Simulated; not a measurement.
# In2Li2O4, PBE with spin-orbit coupling: a self-consistent calculation at fixed positions

Program: an electronic-structure code (development build), plane waves with its own PAW datasets. The cell is strained, with displaced atoms. It was generated, and needn't be a real material.

## Input

Lengths are in Å, energies in eV and positions fractional. Keys for the starting density, mixing and convergence are left out.

```yaml
crystal:
  lattice:
    - [0.050024, 4.452382, 0.064293]
    - [4.34833, 0.050024, 0.070883]
    - [2.123502, 2.182564, -4.589726]
  atoms:
    - { symbol: In, position: [0.985351, 0.989481, 0.00369] }
    - { symbol: In, position: [0.749213, 0.248549, 0.511731] }
    - { symbol: Li, position: [0.498638, 0.499938, 0.997959] }
    - { symbol: Li, position: [0.265439, 0.741566, 0.490322] }
    - { symbol: O, position: [0.252632, 0.260879, 0.498812] }
    - { symbol: O, position: [0.00866, 0.499512, 0.982448] }
    - { symbol: O, position: [0.52175, 0.98808, 0.994857] }
    - { symbol: O, position: [0.741988, 0.737087, 0.510345] }
kpoints:
  mp_grid: { grid: [5, 5, 4], shift: [0.0, 0.5, 0.5] }
magnetization:
  noncollinear: true
  spin_orbit: true
scf:
  occupations: { method: fermi_dirac, width: 0.0113 }
hamiltonian:
  pseudopotentials: { kind: paw_fr }
  xc: pbe
basis:
  ecutwfc: 420
```

## Result

- Free energy: -13881.7789 eV per cell, -1735.2224 eV per atom (its zero depends on the PAW datasets)
- Energy extrapolated to zero smearing: -13881.7789 eV per cell
- Valence electrons: 56
- k-points at the start of the run: 50
- Spin: spinor wavefunctions, with every site's spin moment under 0.01 μB

Electrons near each atom are the smooth valence density's integral over a sphere (radii in Å: In 1.40, Li 1.40, O 0.95). The spheres may overlap, only waves up to 11 Å⁻¹ are summed, and the values aren't ionic charges.

| Atom | Electrons |
|---|---|
| In 1 | 11.55 |
| In 2 | 11.53 |
| Li 3 | 3.01 |
| Li 4 | 3.04 |
| O 5 | 5.63 |
| O 6 | 5.63 |
| O 7 | 5.66 |
| O 8 | 5.64 |

Long-wave Fourier components of the smooth valence density, as the integral over the cell of the density times exp(-iG·r), in electrons:

| h k l | d, Å | Re | Im |
|---|---|---|---|
| 0 0 1 | 4.654 | 0.00 | 1.48 |
| 1 0 0 | 4.060 | 6.44 | 8.29 |
| 0 1 0 | 3.987 | 6.10 | -6.00 |
| 1 0 1 | 3.971 | 6.37 | -5.49 |
| 0 1 1 | 3.890 | 8.07 | 7.17 |
| 1 1 1 | 3.144 | -0.07 | 1.33 |
| 1 -1 0 | 3.075 | 0.12 | 1.88 |
| 1 1 0 | 2.659 | 0.37 | 1.38 |
| 1 0 -1 | 2.580 | 6.09 | -3.97 |
| 1 -1 1 | 2.569 | 0.49 | 0.04 |
| 0 1 -1 | 2.564 | 5.10 | 5.97 |
| 1 -1 -1 | 2.562 | 0.57 | 1.72 |
| 1 1 2 | 2.554 | 0.41 | -0.36 |
| 1 0 2 | 2.512 | 5.82 | 5.72 |

This state isn't known to be the ground state.
